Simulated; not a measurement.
# Se4Sb2Tl2, r2SCAN: a self-consistent calculation at fixed positions

Program: an electronic-structure code (development build), plane waves with its own PAW datasets. The cell matches entry 1530590 of the Crystallography Open Database, at 1.005 times its volume per atom.

## Input

Lengths are in Å, energies in eV and positions fractional. Keys for the starting density, mixing and convergence are left out.

```yaml
crystal:
  lattice:
    - [4.186672, 0.0, 0.0]
    - [0.0, 4.507183, 0.0]
    - [0.0, 0.0, 12.019155]
  atoms:
    - { symbol: Se, position: [0.0, 0.5, 0.272] }
    - { symbol: Se, position: [0.5, 0.5, 0.772] }
    - { symbol: Se, position: [0.0, 0.5, 0.728] }
    - { symbol: Se, position: [0.5, 0.5, 0.228] }
    - { symbol: Sb, position: [0.0, 0.0, 0.0] }
    - { symbol: Sb, position: [0.5, 0.0, 0.5] }
    - { symbol: Tl, position: [0.5, 0.5, 0.0] }
    - { symbol: Tl, position: [0.0, 0.5, 0.5] }
kpoints:
  mp_grid: { grid: [4, 4, 2], shift: [0.0, 0.5, 0.5] }
magnetization:
  spin_polarized: false
scf:
  occupations: { method: fermi_dirac }
  lower_state_search: "off"
hamiltonian:
  pseudopotentials: { kind: paw }
  xc: r2scan
basis:
  ecutwfc: 500
```

## Result

- Free energy: -57822.1048 eV per cell, -7227.7631 eV per atom (its zero depends on the PAW datasets)
- Energy extrapolated to zero smearing: -57821.9911 eV per cell
- Valence electrons: 120
- k-points at the start of the run: 6
- Spin: not polarised

Electrons near each atom are the smooth valence density's integral over a sphere (radii in Å: Se 1.40, Sb 1.40, Tl 1.40). The spheres may overlap, only waves up to 11 Å⁻¹ are summed, and the values aren't ionic charges.

| Atom | Electrons |
|---|---|
| Se 1 | 15.49 |
| Se 2 | 15.49 |
| Se 3 | 15.49 |
| Se 4 | 15.49 |
| Sb 5 | 12.96 |
| Sb 6 | 12.96 |
| Tl 7 | 11.32 |
| Tl 8 | 11.32 |

Long-wave Fourier components of the smooth valence density, as the integral over the cell of the density times exp(-iG·r), in electrons:

| h k l | d, Å | Re | Im |
|---|---|---|---|
| 0 0 2 | 6.010 | -7.81 | 0.00 |
| 0 1 0 | 4.507 | -48.8 | 0.00 |
| 1 0 1 | 3.954 | -3.03 | 0.00 |
| 1 0 -1 | 3.954 | -3.03 | 0.00 |
| 0 1 2 | 3.606 | 50.0 | 0.00 |
| 0 1 -2 | 3.606 | 50.0 | 0.00 |
| 0 0 4 | 3.005 | 68.6 | 0.00 |
| 1 1 1 | 2.972 | 37.1 | 0.00 |
| 1 1 -1 | 2.972 | 37.1 | 0.00 |
| 1 -1 1 | 2.972 | 37.1 | 0.00 |
| 1 -1 -1 | 2.972 | 37.1 | 0.00 |
| 1 0 3 | 2.895 | 21.1 | 0.00 |
| 1 0 -3 | 2.895 | 21.1 | 0.00 |
| 0 1 4 | 2.500 | -28.4 | 0.00 |

This state isn't known to be the ground state.
